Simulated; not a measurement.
# Co2In2Ce, r2SCAN: a self-consistent calculation at fixed positions

Program: an electronic-structure code (development build), plane waves with its own PAW datasets. The cell is a crystal's, with a point defect. It was generated, and needn't be a real material.

## Input

Lengths are in Å, energies in eV and positions fractional. Keys for the starting density, mixing and convergence are left out.

```yaml
crystal:
  lattice:
    - [4.248068, -0.106981, -0.031838]
    - [-0.106981, 4.585364, -0.042412]
    - [-0.052415, -0.069822, 7.231809]
  atoms:
    - { symbol: Co, position: [0.001661, 0.002609, 0.984899] }
    - { symbol: Co, position: [0.527308, 0.499475, 0.974474] }
    - { symbol: In, position: [0.982675, 0.562959, 0.819545] }
    - { symbol: In, position: [0.456194, 0.971125, 0.159404] }
    - { symbol: Ce, position: [0.456093, 0.968375, 0.659512] }
kpoints:
  mp_grid: { grid: [4, 4, 3], shift: [0.5, 0.5, 0.0] }
magnetization:
  spin_polarized: false
scf:
  occupations: { method: fermi_dirac, width: 0.0107 }
  lower_state_search: standard
hamiltonian:
  pseudopotentials: { kind: paw }
  xc: r2scan
basis:
  ecutwfc: 500
```

## Result

- Free energy: -28072.4905 eV per cell, -5614.4981 eV per atom (its zero depends on the PAW datasets)
- Energy extrapolated to zero smearing: -28072.4904 eV per cell
- Valence electrons: 72
- k-points at the start of the run: 24
- Spin: not polarised

Electrons near each atom are the smooth valence density's integral over a sphere (radii in Å: Co 1.39, In 1.40, Ce 1.40). The spheres may overlap, only waves up to 11 Å⁻¹ are summed, and the values aren't ionic charges.

| Atom | Electrons |
|---|---|
| Co 1 | 16.73 |
| Co 2 | 16.64 |
| In 3 | 11.92 |
| In 4 | 11.64 |
| Ce 5 | 9.25 |

Long-wave Fourier components of the smooth valence density, as its integral over the cell times exp(-iG·r), in electrons:

| h k l | d, Å | Re | Im |
|---|---|---|---|
| 0 0 1 | 7.230 | 37.9 | 13.2 |
| 0 1 0 | 4.581 | 7.89 | 6.95 |
| 1 0 0 | 4.244 | -6.10 | -1.17 |
| 0 1 -1 | 3.904 | 1.04 | 12.3 |
| 0 1 1 | 3.836 | -4.74 | -9.37 |
| 1 0 -1 | 3.685 | 4.34 | -7.18 |
| 1 0 1 | 3.636 | 0.62 | 11.4 |
| 0 0 2 | 3.615 | 14.4 | 0.59 |
| 1 -1 0 | 3.192 | 5.86 | -7.27 |
| 1 1 0 | 3.040 | 6.77 | -5.82 |
| 1 -1 1 | 2.922 | 23.5 | -3.88 |
| 1 -1 -1 | 2.918 | 16.9 | -3.72 |
| 0 1 -2 | 2.865 | 0.08 | 13.9 |
| 1 1 -1 | 2.827 | 22.2 | -1.59 |

This state isn't known to be the ground state.
